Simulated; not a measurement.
# Cs2Sb2O4, ωPBEh: a self-consistent calculation at fixed positions

Program: an electronic-structure code (development build), plane waves with its own PAW datasets. The cell is strained, with displaced atoms. It was generated, and needn't be a real material. It carries a charge of -2 e.

## Input

Lengths are in Å, energies in eV and positions fractional. Keys for the starting density, mixing and convergence are left out.

```yaml
crystal:
  lattice:
    - [3.754696, 4.75034, 0.069666]
    - [4.254503, -5.16473, -0.00873]
    - [2.877265, -0.188688, -4.59937]
  atoms:
    - { symbol: Cs, position: [0.650661, 0.356358, 0.746422] }
    - { symbol: Cs, position: [0.352771, 0.652681, 0.248874] }
    - { symbol: Sb, position: [0.083341, 0.92444, 0.74123] }
    - { symbol: Sb, position: [0.919835, 0.080659, 0.252691] }
    - { symbol: O, position: [0.788021, 0.876608, 0.700165] }
    - { symbol: O, position: [0.131142, 0.214623, 0.795561] }
    - { symbol: O, position: [0.213728, 0.127805, 0.296697] }
    - { symbol: O, position: [0.873936, 0.788489, 0.202848] }
kpoints:
  mp_grid: { grid: [2, 2, 3], shift: [0, 0, 0] }
magnetization:
  spin_polarized: false
scf:
  occupations: { method: fermi_dirac }
hamiltonian:
  pseudopotentials: { kind: paw }
  xc: wpbeh
total_charge: -2
basis:
  ecutwfc: 420
```

## Result

The hybrid ran on the mesh above. Its free energy and density were then corrected to a 4×3×4 mesh, by adding the change that a PBE run showed between the two meshes.

- Free energy: -26565.9716 eV per cell, -3320.7465 eV per atom (its zero depends on the PAW datasets)
- Valence electrons: 74
- k-points at the start of the run: 8
- Spin: not polarised

Electrons near each atom are the smooth valence density's integral over a sphere (radii in Å: Cs 1.40, Sb 1.40, O 0.95). The spheres may overlap, only waves up to 11 Å⁻¹ are summed, and the values aren't ionic charges.

| Atom | Electrons |
|---|---|
| Cs 1 | 6.78 |
| Cs 2 | 6.78 |
| Sb 3 | 13.77 |
| Sb 4 | 13.77 |
| O 5 | 5.88 |
| O 6 | 5.75 |
| O 7 | 5.88 |
| O 8 | 5.75 |

Long-wave Fourier components of the smooth valence density, as the integral over the cell of the density times exp(-iG·r), in electrons:

| h k l | d, Å | Re | Im |
|---|---|---|---|
| 0 1 0 | 5.820 | 25.0 | -0.27 |
| 1 0 0 | 5.411 | 24.5 | -0.27 |
| 1 -1 0 | 4.937 | 27.9 | 0.03 |
| 0 1 1 | 4.855 | -1.70 | -0.17 |
| 0 0 1 | 4.621 | -0.95 | -0.04 |
| 1 0 1 | 4.537 | 1.28 | -0.09 |
| 1 1 1 | 3.868 | -0.31 | -0.07 |
| 1 1 0 | 3.404 | 15.9 | -0.54 |
| 1 -1 -1 | 3.403 | -14.5 | 0.12 |
| 1 -1 1 | 3.345 | 13.3 | 0.50 |
| 0 2 1 | 3.210 | -29.7 | 0.61 |
| 1 -2 0 | 3.058 | 13.0 | 0.48 |
| 0 1 -1 | 3.011 | -0.58 | -0.05 |
| 1 0 -1 | 2.970 | -1.31 | 0.13 |

This state isn't known to be the ground state.
